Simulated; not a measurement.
# O8Zn2Fe4Ge2, LDA: a self-consistent calculation at fixed positions

Program: an electronic-structure code (development build), plane waves with its own PAW datasets. The cell is a slab in vacuum. It was generated, and needn't be a real material.

## Input

Lengths are in Å, energies in eV and positions fractional. Keys for the starting density, mixing and convergence are left out.

```yaml
crystal:
  lattice:
    - [6.730779, 0.0, 0.0]
    - [-0.049531, -5.063019, 0.0]
    - [0.0, 0.0, 20.64870936]
  atoms:
    - { symbol: O, position: [0.259191, 0.34917, 0.44335862] }
    - { symbol: O, position: [0.776462, 0.820525, 0.55156612] }
    - { symbol: Zn, position: [0.029366, 0.995173, 0.54380998] }
    - { symbol: Zn, position: [0.531824, 0.490517, 0.45100619] }
    - { symbol: O, position: [0.739399, 0.442652, 0.41164801] }
    - { symbol: O, position: [0.276789, 0.946927, 0.588352] }
    - { symbol: O, position: [0.553102, 0.387548, 0.52253638] }
    - { symbol: O, position: [0.055797, 0.886411, 0.47017942] }
    - { symbol: Fe, position: [0.764907, 0.974377, 0.42322869] }
    - { symbol: Fe, position: [0.271939, 0.486859, 0.57736539] }
    - { symbol: Ge, position: [0.256533, 0.013926, 0.42348878] }
    - { symbol: Ge, position: [0.782185, 0.47313, 0.57822559] }
    - { symbol: O, position: [0.94974, 0.324782, 0.53796272] }
    - { symbol: O, position: [0.439484, 0.840675, 0.46017967] }
    - { symbol: Fe, position: [0.52228, 0.002599, 0.5447697] }
    - { symbol: Fe, position: [0.00523, 0.514163, 0.44810895] }
kpoints:
  mp_grid: { grid: [3, 4, 1], shift: [0.5, 0.0, 0.0] }
magnetization:
  spin_polarized: false
scf:
  occupations: { method: gaussian, width: 0.0401 }
  lower_state_search: "off"
hamiltonian:
  pseudopotentials: { kind: paw }
  xc: lda
efield:
  axis: 3
  dipole_correction: true
basis:
  ecutwfc: 420
```

## Result

- Free energy: -37023.8870 eV per cell, -2313.9929 eV per atom (its zero depends on the PAW datasets)
- Energy extrapolated to zero smearing: -37023.8686 eV per cell
- Valence electrons: 164
- k-points at the start of the run: 7
- Spin: not polarised

Electrons near each atom are the smooth valence density's integral over a sphere (radii in Å: O 0.95, Zn 1.40, Fe 1.40, Ge 1.40). The spheres may overlap, only waves up to 11 Å⁻¹ are summed, and the values aren't ionic charges.

| Atom | Electrons |
|---|---|
| O 1 | 5.75 |
| O 2 | 5.70 |
| Zn 3 | 13.38 |
| Zn 4 | 14.03 |
| O 5 | 5.67 |
| O 6 | 5.52 |
| O 7 | 5.86 |
| O 8 | 5.91 |
| Fe 9 | 14.99 |
| Fe 10 | 14.95 |
| Ge 11 | 14.65 |
| Ge 12 | 14.46 |
| O 13 | 5.93 |
| O 14 | 5.78 |
| Fe 15 | 16.00 |
| Fe 16 | 15.93 |

Long-wave Fourier components of the smooth valence density, as its integral over the cell times exp(-iG·r), in electrons:

| h k l | d, Å | Re | Im |
|---|---|---|---|
| 0 0 1 | 20.649 | -150 | -1.38 |
| 0 0 2 | 10.324 | 113 | 2.45 |
| 0 0 3 | 6.883 | -61.7 | -2.95 |
| 1 0 0 | 6.731 | 0.90 | 1.17 |
| 1 0 1 | 6.399 | 2.15 | -2.96 |
| 1 0 -1 | 6.399 | -3.69 | 0.68 |
| 1 0 2 | 5.638 | -3.74 | 4.37 |
| 1 0 -2 | 5.638 | 4.54 | -2.24 |
| 0 0 4 | 5.162 | 9.41 | 2.72 |
| 0 1 0 | 5.063 | -0.31 | -1.11 |
| 0 1 1 | 4.917 | 0.51 | -4.03 |
| 0 1 -1 | 4.917 | -0.65 | 5.81 |
| 1 0 3 | 4.812 | 2.80 | -5.20 |
| 1 0 -3 | 4.812 | -2.47 | 3.23 |

This state isn't known to be the ground state.
